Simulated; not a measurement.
# N8, LDA: a self-consistent calculation at fixed positions

Program: an electronic-structure code (development build), plane waves with its own PAW datasets. The cell is strained, with displaced atoms. It was generated, and needn't be a real material.

## Input

Lengths are in Å, energies in eV and positions fractional. Keys for the starting density, mixing and convergence are left out.

```yaml
crystal:
  lattice:
    - [5.75559105, 0.01207541, -0.02424473]
    - [0.01207541, 5.75778563, 0.03920777]
    - [-0.02424473, 0.03920777, 5.71534658]
  atoms:
    - { symbol: "N", position: [0.05690166, 0.05079144, 0.0557222] }
    - { symbol: "N", position: [0.453563, 0.94714, 0.55167581] }
    - { symbol: "N", position: [0.5433635, 0.4517677, 0.95971824] }
    - { symbol: "N", position: [0.95471145, 0.56024564, 0.48244649] }
    - { symbol: "N", position: [0.93983831, 0.95713664, 0.96035056] }
    - { symbol: "N", position: [0.56423053, 0.06694573, 0.41717858] }
    - { symbol: "N", position: [0.44063155, 0.53442468, 0.03087547] }
    - { symbol: "N", position: [0.04720476, 0.44541361, 0.55390368] }
kpoints:
  mp_grid: { grid: [3, 3, 3], shift: [0.0, 0.5, 0.0] }
magnetization:
  spin_polarized: false
scf:
  occupations: { method: fermi_dirac, width: 0.146 }
  lower_state_search: "off"
hamiltonian:
  pseudopotentials: { kind: paw }
  xc: lda
basis:
  ecutwfc: 420
```

## Result

- Free energy: -2977.9245 eV per cell, -372.2406 eV per atom (its zero depends on the PAW datasets)
- Energy extrapolated to zero smearing: -2977.9245 eV per cell
- Valence electrons: 40
- k-points at the start of the run: 14
- Spin: not polarised

Electrons near each atom are the smooth valence density's integral over a sphere (radii in Å: N 1.02). The spheres may overlap, only waves up to 11 Å⁻¹ are summed, and the values aren't ionic charges.

| Atom | Electrons |
|---|---|
| N 1 | 5.82 |
| N 2 | 5.10 |
| N 3 | 6.51 |
| N 4 | 6.20 |
| N 5 | 5.82 |
| N 6 | 5.10 |
| N 7 | 6.51 |
| N 8 | 6.20 |

Long-wave Fourier components of the smooth valence density, as its integral over the cell times exp(-iG·r), in electrons:

| h k l | d, Å | Re | Im |
|---|---|---|---|
| 0 1 0 | 5.757 | -0.21 | -0.80 |
| 1 0 0 | 5.755 | 0.07 | 0.07 |
| 0 0 1 | 5.715 | 0.54 | 0.03 |
| 0 1 1 | 4.084 | -0.50 | -2.44 |
| 1 1 0 | 4.079 | 0.37 | 1.42 |
| 1 0 -1 | 4.073 | -1.24 | -1.35 |
| 1 -1 0 | 4.062 | 0.42 | 0.34 |
| 1 0 1 | 4.038 | -0.85 | 0.26 |
| 0 1 -1 | 4.028 | 1.06 | 1.46 |
| 1 -1 -1 | 3.335 | 24.3 | 0.59 |
| 1 1 1 | 3.326 | 24.4 | -0.36 |
| 1 1 -1 | 3.314 | 22.7 | 0.75 |
| 1 -1 1 | 3.287 | 23.4 | 0.24 |
| 0 2 0 | 2.879 | 19.7 | -0.34 |

This state isn't known to be the ground state.
